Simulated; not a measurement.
# Ca4Se4, r2SCAN: a self-consistent calculation at fixed positions

Program: an electronic-structure code (development build), plane waves with its own PAW datasets. The cell is a crystal's, with a point defect. It was generated, and needn't be a real material.

## Input

Lengths are in Å, energies in eV and positions fractional. Keys for the starting density, mixing and convergence are left out.

```yaml
crystal:
  lattice:
    - [-3.038597, -0.010128, 3.047274]
    - [3.040036, -6.120278, 3.06897]
    - [3.037652, 6.097637, 3.026073]
  atoms:
    - { symbol: Ca, position: [0.972571, 0.991611, 0.972571] }
    - { symbol: Ca, position: [0.043112, 0.502835, 0.543072] }
    - { symbol: Se, position: [0.443943, 0.974584, 0.524654] }
    - { symbol: Ca, position: [0.484919, 0.4849, 0.001261] }
    - { symbol: Se, position: [0.955011, 0.289329, 0.749779] }
    - { symbol: Se, position: [0.977997, 0.731045, 0.266743] }
    - { symbol: Ca, position: [0.405072, 0.254476, 0.229081] }
    - { symbol: Se, position: [0.478395, 0.768471, 0.744537] }
kpoints:
  mp_grid: { grid: [4, 3, 3], shift: [0.0, 0.0, 0.0] }
magnetization:
  spin_polarized: false
scf:
  occupations: { method: fermi_dirac }
  lower_state_search: "off"
hamiltonian:
  pseudopotentials: { kind: paw }
  xc: r2scan
basis:
  ecutwfc: 500
```

## Result

- Free energy: -29203.0909 eV per cell, -3650.3864 eV per atom (its zero depends on the PAW datasets)
- Energy extrapolated to zero smearing: -29202.9391 eV per cell
- Valence electrons: 104
- k-points at the start of the run: 19
- Spin: not polarised

Electrons near each atom are the smooth valence density's integral over a sphere (radii in Å: Ca 1.40, Se 1.40). The spheres may overlap, only waves up to 11 Å⁻¹ are summed, and the values aren't ionic charges.

| Atom | Electrons |
|---|---|
| Ca 1 | 8.42 |
| Ca 2 | 8.54 |
| Se 3 | 14.76 |
| Ca 4 | 8.45 |
| Se 5 | 15.07 |
| Se 6 | 14.88 |
| Ca 7 | 8.51 |
| Se 8 | 15.10 |

Long-wave Fourier components of the smooth valence density, as its integral over the cell times exp(-iG·r), in electrons:

| h k l | d, Å | Re | Im |
|---|---|---|---|
| 0 1 0 | 7.054 | 2.03 | 8.58 |
| 0 0 1 | 7.019 | -6.79 | 12.4 |
| 0 1 -1 | 6.109 | -11.6 | -7.34 |
| 0 1 1 | 4.304 | -0.73 | -3.81 |
| 1 0 0 | 4.303 | 1.48 | -6.01 |
| 0 2 -1 | 3.689 | 7.68 | -1.45 |
| 1 1 0 | 3.682 | -10.1 | -8.87 |
| 0 1 -2 | 3.674 | 11.8 | -5.90 |
| 1 0 -1 | 3.669 | 6.21 | 11.9 |
| 1 0 1 | 3.668 | 0.91 | -0.43 |
| 1 -1 0 | 3.666 | -10.9 | 5.17 |
| 0 2 0 | 3.527 | -10.2 | 11.3 |
| 1 1 -1 | 3.526 | -12.7 | 1.65 |
| 1 -1 1 | 3.510 | -8.72 | -13.5 |

This state isn't known to be the ground state.
